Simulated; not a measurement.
# Bi2Ni4ClGd, PBE +U: a self-consistent calculation at fixed positions

Program: an electronic-structure code (development build), plane waves with its own PAW datasets. The cell is a known structure type with other elements put in, at an estimated volume. It was generated, and needn't be a real material.

## Input

Lengths are in Å, energies in eV and positions fractional. Keys for the starting density, mixing and convergence are left out.

```yaml
crystal:
  lattice:
    - [4.00334958, 0.0, 0.0]
    - [0.0, 4.00334958, 0.0]
    - [0.0, 0.0, 9.21561644]
  atoms:
    - { symbol: Bi, position: [0.5, 0.5, 0.7176] }
    - { symbol: Bi, position: [0.5, 0.5, 0.2824] }
    - { symbol: Ni, position: [0.5, 0.0, 0.843] }
    - { symbol: Ni, position: [0.0, 0.5, 0.843] }
    - { symbol: Ni, position: [0.5, 0.0, 0.157] }
    - { symbol: Ni, position: [0.0, 0.5, 0.157] }
    - { symbol: Cl, position: [0.0, 0.0, 0.5] }
    - { symbol: Gd, position: [0.0, 0.0, 0.0] }
kpoints:
  mp_grid: { grid: [5, 5, 2], shift: [0.0, 0.0, 0.0] }
magnetization:
  spin_polarized: true
scf:
  occupations: { method: fermi_dirac }
hamiltonian:
  pseudopotentials: { kind: paw }
  xc: pbe
  hubbard:
    projectors: all-electron-ortho-atomic
    sites:
      - { species: Gd, l: f, u: 7.97, j: 0.8 }
      - { species: Ni, l: d, u: 3.37, j: 0.9 }
basis:
  ecutwfc: 420
```

## Result

- Free energy: -58553.6265 eV per cell, -7319.2033 eV per atom (its zero depends on the PAW datasets)
- Energy extrapolated to zero smearing: -58553.5411 eV per cell
- Valence electrons: 127
- k-points at the start of the run: 12
- Spin: collinear
- Total spin moment of the cell: about 7.2 μB

Electrons near each atom are the smooth valence density's integral over a sphere (radii in Å: Bi 1.40, Ni 1.38, Cl 1.28, Gd 1.40). The spheres may overlap, only waves up to 11 Å⁻¹ are summed, and the values aren't ionic charges. The spin moments are the program's own, from other spheres that don't overlap.

| Atom | Electrons | Spin moment, μB |
|---|---|---|
| Bi 1 | 13.23 | 0.00 |
| Bi 2 | 13.23 | 0.00 |
| Ni 3 | 18.16 | -0.02 |
| Ni 4 | 18.16 | -0.02 |
| Ni 5 | 18.16 | -0.02 |
| Ni 6 | 18.16 | -0.02 |
| Cl 7 | 6.12 | 0.00 |
| Gd 8 | 16.41 | 6.95 |

Long-wave Fourier components of the smooth valence density, as its integral over the cell times exp(-iG·r), in electrons:

| h k l | d, Å | Re | Im |
|---|---|---|---|
| 0 0 1 | 9.216 | 43.0 | 0.00 |
| 0 0 2 | 4.608 | -26.0 | 0.00 |
| 0 1 0 | 4.003 | -2.53 | 0.00 |
| 1 0 0 | 4.003 | -2.53 | 0.00 |
| 0 1 1 | 3.672 | 11.4 | 0.00 |
| 0 1 -1 | 3.672 | 11.4 | 0.00 |
| 1 0 1 | 3.672 | 11.4 | 0.00 |
| 1 0 -1 | 3.672 | 11.4 | 0.00 |
| 0 0 3 | 3.072 | -38.3 | 0.00 |
| 0 1 2 | 3.022 | 28.6 | 0.00 |
| 0 1 -2 | 3.022 | 28.6 | 0.00 |
| 1 0 2 | 3.022 | 28.6 | 0.00 |
| 1 0 -2 | 3.022 | 28.6 | 0.00 |
| 1 1 0 | 2.831 | -25.2 | 0.00 |

This state isn't known to be the ground state.
